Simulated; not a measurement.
# LiClO4Bi2, a composed functional: a self-consistent calculation at fixed positions

Program: an electronic-structure code (development build), plane waves with its own PAW datasets. The cell is a known structure type with other elements put in, at an estimated volume, with no exact symmetry. It was generated, and needn't be a real material.

## Input

Lengths are in Å, energies in eV and positions fractional. Keys for the starting density, mixing and convergence are left out.

```yaml
crystal:
  lattice:
    - [3.80634999, -0.01769938, -0.0232748]
    - [-0.01769938, 3.91939943, 0.06255302]
    - [-0.05372344, 0.14438577, 8.74965746]
  atoms:
    - { symbol: Li, position: [0.983388, 0.986112, 0.984991] }
    - { symbol: Cl, position: [0.000604, 0.04161, 0.487792] }
    - { symbol: O, position: [0.489909, 0.057963, 0.849016] }
    - { symbol: O, position: [0.949838, 0.560429, 0.844474] }
    - { symbol: O, position: [0.49515, 0.069945, 0.146151] }
    - { symbol: O, position: [0.965885, 0.425551, 0.150632] }
    - { symbol: Bi, position: [0.560454, 0.467541, 0.716913] }
    - { symbol: Bi, position: [0.550638, 0.477114, 0.300217] }
kpoints:
  mp_grid: { grid: [5, 5, 2], shift: [0.5, 0.5, 0.0] }
magnetization:
  spin_polarized: false
scf:
  occupations: { method: fermi_dirac }
  lower_state_search: "off"
hamiltonian:
  pseudopotentials: { kind: paw }
  xc:
    exchange: { pbe: { weight: 1.0, kappa: 0.558, mu: 0.226 } }
    correlation: { pbe: { weight: 1.0, beta: 0.0792 } }
basis:
  ecutwfc: 420
```

## Result

- Free energy: -28311.9181 eV per cell, -3538.9898 eV per atom (its zero depends on the PAW datasets)
- Energy extrapolated to zero smearing: -28311.8065 eV per cell
- Valence electrons: 64
- k-points at the start of the run: 26
- Spin: not polarised

Electrons near each atom are the smooth valence density's integral over a sphere (radii in Å: Li 1.40, Cl 1.28, O 0.95, Bi 1.40). The spheres may overlap, only waves up to 11 Å⁻¹ are summed, and the values aren't ionic charges.

| Atom | Electrons |
|---|---|
| Li 1 | 2.75 |
| Cl 2 | 6.20 |
| O 3 | 5.57 |
| O 4 | 5.64 |
| O 5 | 5.43 |
| O 6 | 5.47 |
| Bi 7 | 13.17 |
| Bi 8 | 12.76 |

Long-wave Fourier components of the smooth valence density, as its integral over the cell times exp(-iG·r), in electrons:

| h k l | d, Å | Re | Im |
|---|---|---|---|
| 0 0 1 | 8.746 | 2.93 | 0.40 |
| 0 0 2 | 4.373 | -17.6 | 3.02 |
| 0 1 0 | 3.918 | -12.6 | -8.75 |
| 1 0 0 | 3.806 | -11.8 | 8.87 |
| 0 1 1 | 3.619 | -0.23 | -0.81 |
| 0 1 -1 | 3.533 | 5.91 | -0.18 |
| 1 0 -1 | 3.505 | 2.74 | 0.17 |
| 1 0 1 | 3.475 | 1.00 | -0.44 |
| 0 1 2 | 2.966 | 14.9 | 2.01 |
| 0 0 3 | 2.915 | -7.41 | -2.68 |
| 1 0 -2 | 2.888 | 17.3 | -4.28 |
| 0 1 -2 | 2.872 | 21.3 | 3.00 |
| 1 0 2 | 2.854 | 16.0 | -5.38 |
| 1 -1 0 | 2.742 | 2.39 | -11.4 |

This state isn't known to be the ground state.
